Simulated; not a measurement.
# Pt8Ho4, PBE: a self-consistent calculation at fixed positions

Program: an electronic-structure code (development build), plane waves with its own PAW datasets. The cell matches entry 1523545 of the Crystallography Open Database, at 0.998 times its volume per atom.

## Input

Lengths are in Å, energies in eV and positions fractional. Keys for the starting density, mixing and convergence are left out.

```yaml
crystal:
  lattice:
    - [0.0, 3.79282039, 3.79282039]
    - [3.79282039, 0.0, 3.79282039]
    - [7.58564077, 7.58564077, 0.0]
  atoms:
    - { symbol: Pt, position: [0.625, 0.625, 0.3125] }
    - { symbol: Pt, position: [0.625, 0.625, 0.8125] }
    - { symbol: Pt, position: [0.125, 0.625, 0.3125] }
    - { symbol: Pt, position: [0.125, 0.625, 0.8125] }
    - { symbol: Pt, position: [0.625, 0.625, 0.0625] }
    - { symbol: Pt, position: [0.625, 0.625, 0.5625] }
    - { symbol: Pt, position: [0.625, 0.125, 0.3125] }
    - { symbol: Pt, position: [0.625, 0.125, 0.8125] }
    - { symbol: Ho, position: [0.0, 0.0, 0.0], spin: 4.0 }
    - { symbol: Ho, position: [0.0, 0.0, 0.5], spin: -4.0 }
    - { symbol: Ho, position: [0.25, 0.25, 0.125], spin: 4.0 }
    - { symbol: Ho, position: [0.25, 0.25, 0.625], spin: -4.0 }
kpoints:
  mp_grid: { grid: [4, 4, 2], shift: [0.0, 0.0, 0.0] }
magnetization:
  spin_polarized: true
scf:
  occupations: { method: fermi_dirac, width: 0.0557 }
hamiltonian:
  pseudopotentials: { kind: paw }
  xc: pbe
basis:
  ecutwfc: 420
```

## Result

- Free energy: -145474.1491 eV per cell, -12122.8458 eV per atom (its zero depends on the PAW datasets)
- Energy extrapolated to zero smearing: -145474.0603 eV per cell
- Valence electrons: 228
- k-points at the start of the run: 20 (the crystal's symmetry wasn't imposed)
- Spin: collinear

Electrons near each atom are the smooth valence density's integral over a sphere (radii in Å: Pt 1.40, Ho 1.40). The spheres may overlap, only waves up to 11 Å⁻¹ are summed, and the values aren't ionic charges. The spin moments are the program's own, from other spheres that don't overlap.

| Atom | Electrons | Spin moment, μB |
|---|---|---|
| Pt 1 | 17.20 | 0.00 |
| Pt 2 | 17.20 | 0.00 |
| Pt 3 | 17.20 | 0.00 |
| Pt 4 | 17.20 | 0.00 |
| Pt 5 | 17.20 | 0.00 |
| Pt 6 | 17.20 | 0.00 |
| Pt 7 | 17.20 | 0.00 |
| Pt 8 | 17.20 | 0.00 |
| Ho 9 | 18.94 | 3.58 |
| Ho 10 | 18.94 | -3.58 |
| Ho 11 | 18.94 | 3.58 |
| Ho 12 | 18.94 | -3.58 |

Long-wave Fourier components of the smooth valence density, as its integral over the cell times exp(-iG·r), in electrons:

| h k l | d, Å | Re | Im |
|---|---|---|---|
| 0 1 0 | 4.380 | -6.66 | 6.66 |
| 1 0 0 | 4.380 | -6.66 | 6.66 |
| 1 1 2 | 4.380 | -6.65 | -6.65 |
| 0 0 2 | 4.380 | -6.66 | 6.66 |
| 1 2 2 | 2.682 | 49.5 | 0.00 |
| 1 -1 0 | 2.682 | 49.5 | 0.00 |
| 2 1 2 | 2.682 | 49.5 | 0.00 |
| 0 1 -2 | 2.682 | 49.5 | 0.00 |
| 1 0 -2 | 2.682 | 49.5 | 0.00 |
| 1 1 4 | 2.682 | 49.5 | 0.00 |
| 2 2 2 | 2.287 | 44.0 | -44.0 |
| 1 2 0 | 2.287 | 44.0 | 44.0 |
| 2 1 0 | 2.287 | 44.0 | 44.0 |
| 0 2 2 | 2.287 | 44.0 | 44.0 |

This state isn't known to be the ground state. An open f shell has many self-consistent states, and a run often ends in a higher one.
